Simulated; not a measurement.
# C5PSc2Al6, PBEsol: a self-consistent calculation at fixed positions

Program: an electronic-structure code (development build), plane waves with its own PAW datasets. The cell is a crystal's, with a point defect. It was generated, and needn't be a real material.

## Input

Lengths are in Å, energies in eV and positions fractional. Keys for the starting density, mixing and convergence are left out.

```yaml
crystal:
  lattice:
    - [3.416261, -0.000458, 0.056523]
    - [-1.708527, 2.973932, -0.055084]
    - [0.282632, -0.154866, 17.505472]
  atoms:
    - { symbol: C, position: [0.343573, 0.675339, 0.248844] }
    - { symbol: P, position: [0.660149, 0.325069, 0.750209] }
    - { symbol: C, position: [0.328365, 0.666745, 0.590645] }
    - { symbol: C, position: [0.66196, 0.329986, 0.089284] }
    - { symbol: C, position: [0.333146, 0.677623, 0.912077] }
    - { symbol: C, position: [0.672433, 0.330131, 0.412848] }
    - { symbol: Sc, position: [0.011484, 0.007312, 0.998747] }
    - { symbol: Sc, position: [0.99778, 0.002004, 0.499911] }
    - { symbol: Al, position: [0.333687, 0.669091, 0.130215] }
    - { symbol: Al, position: [0.663006, 0.324568, 0.631794] }
    - { symbol: Al, position: [0.323212, 0.658804, 0.371919] }
    - { symbol: Al, position: [0.665429, 0.326619, 0.87102] }
    - { symbol: Al, position: [0.32711, 0.666898, 0.752198] }
    - { symbol: Al, position: [0.662324, 0.336506, 0.251235] }
kpoints:
  mp_grid: { grid: [6, 6, 1], shift: [0.5, 0.0, 0.0] }
magnetization:
  spin_polarized: false
scf:
  occupations: { method: fermi_dirac }
  lower_state_search: "off"
hamiltonian:
  pseudopotentials: { kind: paw }
  xc: pbesol
basis:
  ecutwfc: 420
```

## Result

- Free energy: -9342.7047 eV per cell, -667.3361 eV per atom (its zero depends on the PAW datasets)
- Energy extrapolated to zero smearing: -9342.6533 eV per cell
- Valence electrons: 65
- k-points at the start of the run: 18
- Spin: not polarised

Electrons near each atom are the smooth valence density's integral over a sphere (radii in Å: C 1.06, P 1.39, Sc 1.40, Al 1.40). The spheres may overlap, only waves up to 11 Å⁻¹ are summed, and the values aren't ionic charges.

| Atom | Electrons |
|---|---|
| C 1 | 4.01 |
| P 2 | 5.91 |
| C 3 | 3.73 |
| C 4 | 3.74 |
| C 5 | 3.74 |
| C 6 | 3.75 |
| Sc 7 | 9.60 |
| Sc 8 | 9.59 |
| Al 9 | 2.63 |
| Al 10 | 2.87 |
| Al 11 | 2.59 |
| Al 12 | 2.84 |
| Al 13 | 3.60 |
| Al 14 | 2.77 |

Long-wave Fourier components of the smooth valence density, as its integral over the cell times exp(-iG·r), in electrons:

| h k l | d, Å | Re | Im |
|---|---|---|---|
| 0 0 1 | 17.496 | 0.07 | 1.04 |
| 0 0 2 | 8.748 | 13.2 | 0.12 |
| 0 0 3 | 5.832 | -0.08 | -0.19 |
| 0 0 4 | 4.374 | 12.2 | 0.64 |
| 0 0 5 | 3.499 | 0.14 | -0.46 |
| 0 1 0 | 2.973 | 4.46 | 0.17 |
| 1 0 0 | 2.962 | 3.90 | -0.90 |
| 1 -1 0 | 2.961 | 3.65 | 0.47 |
| 0 1 -1 | 2.940 | 0.39 | -0.44 |
| 1 -1 1 | 2.938 | -0.20 | -0.25 |
| 1 0 1 | 2.929 | 0.26 | -0.21 |
| 0 1 1 | 2.923 | -0.15 | 0.27 |
| 0 0 6 | 2.916 | -2.02 | 0.71 |
| 1 0 -1 | 2.911 | -0.71 | -1.01 |

This state isn't known to be the ground state.
